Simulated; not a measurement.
# Ag5Ba, r2SCAN: a self-consistent calculation at fixed positions

Program: an electronic-structure code (development build), plane waves with its own PAW datasets. The cell matches entry 1509909 of the Crystallography Open Database, at 0.985 times its volume per atom.

## Input

Lengths are in Å, energies in eV and positions fractional. Keys for the starting density, mixing and convergence are left out.

```yaml
crystal:
  lattice:
    - [5.69198706, 0.0, 0.0]
    - [-2.84599353, 4.92941006, 0.0]
    - [0.0, 0.0, 4.62225173]
  atoms:
    - { symbol: Ag, position: [0.5, 0.0, 0.5] }
    - { symbol: Ag, position: [0.5, 0.5, 0.5] }
    - { symbol: Ag, position: [0.0, 0.5, 0.5] }
    - { symbol: Ba, position: [0.0, 0.0, 0.0] }
    - { symbol: Ag, position: [0.3333, 0.6667, 0.0] }
    - { symbol: Ag, position: [0.6666, 0.3333, 0.0] }
kpoints:
  mp_grid: { grid: [4, 4, 4], shift: [0.0, 0.0, 0.5] }
magnetization:
  spin_polarized: false
scf:
  occupations: { method: fermi_dirac }
  lower_state_search: "off"
hamiltonian:
  pseudopotentials: { kind: paw }
  xc: r2scan
basis:
  ecutwfc: 500
```

## Result

- Free energy: -43984.9741 eV per cell, -7330.8290 eV per atom (its zero depends on the PAW datasets)
- Energy extrapolated to zero smearing: -43984.9122 eV per cell
- Valence electrons: 105
- k-points at the start of the run: 14
- Spin: not polarised

Electrons near each atom are the smooth valence density's integral over a sphere (radii in Å: Ag 1.40, Ba 1.40). The spheres may overlap, only waves up to 11 Å⁻¹ are summed, and the values aren't ionic charges.

| Atom | Electrons |
|---|---|
| Ag 1 | 18.13 |
| Ag 2 | 18.13 |
| Ag 3 | 18.13 |
| Ba 4 | 7.38 |
| Ag 5 | 18.15 |
| Ag 6 | 18.15 |

Long-wave Fourier components of the smooth valence density, as its integral over the cell times exp(-iG·r), in electrons:

| h k l | d, Å | Re | Im |
|---|---|---|---|
| 0 1 0 | 4.929 | -26.0 | 0.00 |
| 1 0 0 | 4.929 | -26.0 | -0.01 |
| 1 -1 0 | 4.929 | -26.0 | -0.01 |
| 0 0 1 | 4.622 | -9.76 | 0.00 |
| 0 1 1 | 3.372 | 4.15 | 0.00 |
| 0 1 -1 | 3.372 | 4.15 | 0.00 |
| 1 0 1 | 3.372 | 4.14 | 0.00 |
| 1 0 -1 | 3.372 | 4.14 | 0.00 |
| 1 -1 1 | 3.372 | 4.14 | 0.00 |
| 1 -1 -1 | 3.372 | 4.14 | 0.00 |
| 1 1 0 | 2.846 | 15.2 | 0.01 |
| 1 -2 0 | 2.846 | 15.2 | 0.01 |
| 2 -1 0 | 2.846 | 15.2 | 0.02 |
| 0 2 0 | 2.465 | 23.5 | 0.00 |

This state isn't known to be the ground state.
